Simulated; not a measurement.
# Li2Br3Rb2, revPBE: a self-consistent calculation at fixed positions

Program: an electronic-structure code (development build), plane waves with its own PAW datasets. The cell is a crystal's, with a point defect. It was generated, and needn't be a real material.

## Input

Lengths are in Å, energies in eV and positions fractional. Keys for the starting density, mixing and convergence are left out.

```yaml
crystal:
  lattice:
    - [-0.123982, 4.138933, 0.052308]
    - [7.333074, -2.284248, -0.077383]
    - [0.051866, -0.091743, -7.750542]
  atoms:
    - { symbol: Li, position: [0.094271, 0.200093, 0.230902] }
    - { symbol: Li, position: [0.835476, 0.770292, 0.746554] }
    - { symbol: Br, position: [0.017934, 0.99977, 0.00445] }
    - { symbol: Br, position: [0.348606, 0.634246, 0.757791] }
    - { symbol: Br, position: [0.712898, 0.399962, 0.262153] }
    - { symbol: Rb, position: [0.672928, 0.252694, 0.738115] }
    - { symbol: Rb, position: [0.337062, 0.780972, 0.269568] }
kpoints:
  mp_grid: { grid: [5, 3, 3], shift: [0.0, 0.0, 0.5] }
magnetization:
  spin_polarized: false
scf:
  occupations: { method: gaussian, width: 0.0339 }
  lower_state_search: "off"
hamiltonian:
  pseudopotentials: { kind: paw }
  xc: revpbe
total_charge: 1
basis:
  ecutwfc: 420
```

## Result

- Free energy: -15330.8650 eV per cell, -2190.1236 eV per atom (its zero depends on the PAW datasets)
- Energy extrapolated to zero smearing: -15330.8650 eV per cell
- Valence electrons: 44
- k-points at the start of the run: 23
- Spin: not polarised

Electrons near each atom are the smooth valence density's integral over a sphere (radii in Å: Li 1.40, Br 1.40, Rb 1.40). The spheres may overlap, only waves up to 11 Å⁻¹ are summed, and the values aren't ionic charges.

| Atom | Electrons |
|---|---|
| Li 1 | 2.74 |
| Li 2 | 3.22 |
| Br 3 | 6.15 |
| Br 4 | 6.19 |
| Br 5 | 6.09 |
| Rb 6 | 7.44 |
| Rb 7 | 7.45 |

Long-wave Fourier components of the smooth valence density, as its integral over the cell times exp(-iG·r), in electrons:

| h k l | d, Å | Re | Im |
|---|---|---|---|
| 0 0 1 | 7.748 | 5.01 | -0.15 |
| 0 1 0 | 7.261 | -0.67 | 0.94 |
| 0 1 1 | 5.332 | 7.08 | -1.35 |
| 0 1 -1 | 5.265 | 4.41 | 1.00 |
| 1 -1 0 | 4.038 | -5.09 | -0.54 |
| 1 0 0 | 3.914 | -2.10 | 1.00 |
| 0 0 2 | 3.874 | -18.9 | 0.72 |
| 0 2 0 | 3.631 | -8.88 | 1.30 |
| 1 -1 -1 | 3.621 | 6.38 | -0.97 |
| 1 -1 1 | 3.542 | 3.88 | 1.22 |
| 1 0 -1 | 3.521 | 9.23 | 1.03 |
| 1 0 1 | 3.467 | -0.39 | -2.60 |
| 0 1 2 | 3.436 | 4.96 | -1.38 |
| 0 1 -2 | 3.400 | 9.25 | 0.23 |

This state isn't known to be the ground state.
